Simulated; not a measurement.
# N2Tb4Te3, r2SCAN: a self-consistent calculation at fixed positions

Program: an electronic-structure code (development build), plane waves with its own PAW datasets. The cell is a known structure type with other elements put in, at an estimated volume. It was generated, and needn't be a real material.

## Input

Lengths are in Å, energies in eV and positions fractional. Keys for the starting density, mixing and convergence are left out.

```yaml
crystal:
  lattice:
    - [0.0, 4.10159113, 0.0]
    - [6.90305848, -2.05079607, 0.0]
    - [0.16871606, 2.05079607, -8.17252279]
  atoms:
    - { symbol: "N", position: [0.2874, 0.9347, 0.3599] }
    - { symbol: "N", position: [0.7126, 0.0653, 0.6401] }
    - { symbol: Tb, position: [0.2943, 0.73032, 0.14172] }
    - { symbol: Tb, position: [0.7057, 0.26968, 0.85828] }
    - { symbol: Te, position: [0.389, 0.5587, 0.7807] }
    - { symbol: Te, position: [0.611, 0.4413, 0.2193] }
    - { symbol: Te, position: [0.0, 0.0, 0.0] }
    - { symbol: Tb, position: [0.10692, 0.86064, 0.6468] }
    - { symbol: Tb, position: [0.89308, 0.13936, 0.3532] }
kpoints:
  mp_grid: { grid: [5, 3, 3], shift: [0.0, 0.5, 0.5] }
magnetization:
  spin_polarized: false
scf:
  occupations: { method: fermi_dirac }
  lower_state_search: standard
hamiltonian:
  pseudopotentials: { kind: paw }
  xc: r2scan
basis:
  ecutwfc: 500
```

## Result

- Free energy: -61573.0707 eV per cell, -6841.4523 eV per atom (its zero depends on the PAW datasets)
- Energy extrapolated to zero smearing: -61573.0340 eV per cell
- Valence electrons: 134
- k-points at the start of the run: 23
- Spin: not polarised

Electrons near each atom are the smooth valence density's integral over a sphere (radii in Å: N 1.02, Tb 1.40, Te 1.40). The spheres may overlap, only waves up to 11 Å⁻¹ are summed, and the values aren't ionic charges.

| Atom | Electrons |
|---|---|
| N 1 | 4.73 |
| N 2 | 4.73 |
| Tb 3 | 16.87 |
| Tb 4 | 16.87 |
| Te 5 | 14.35 |
| Te 6 | 14.35 |
| Te 7 | 14.41 |
| Tb 8 | 16.74 |
| Tb 9 | 16.74 |

Long-wave Fourier components of the smooth valence density, as its integral over the cell times exp(-iG·r), in electrons:

| h k l | d, Å | Re | Im |
|---|---|---|---|
| 0 0 1 | 8.172 | 15.1 | 0.00 |
| 0 1 0 | 6.902 | 13.9 | 0.00 |
| 0 1 1 | 5.327 | -13.0 | 0.00 |
| 0 1 -1 | 5.220 | -9.90 | 0.00 |
| 0 0 2 | 4.086 | -25.2 | 0.00 |
| 1 -1 0 | 3.828 | -6.93 | 0.00 |
| 1 0 1 | 3.828 | -6.93 | 0.00 |
| 1 0 0 | 3.817 | 5.64 | 0.00 |
| 1 -1 1 | 3.817 | 5.64 | 0.00 |
| 0 1 2 | 3.548 | 62.4 | 0.00 |
| 0 1 -2 | 3.485 | -13.8 | 0.00 |
| 0 2 0 | 3.451 | 2.39 | 0.00 |
| 0 2 1 | 3.203 | -8.88 | 0.00 |
| 1 -1 -1 | 3.197 | -4.70 | 0.00 |

This state isn't known to be the ground state.
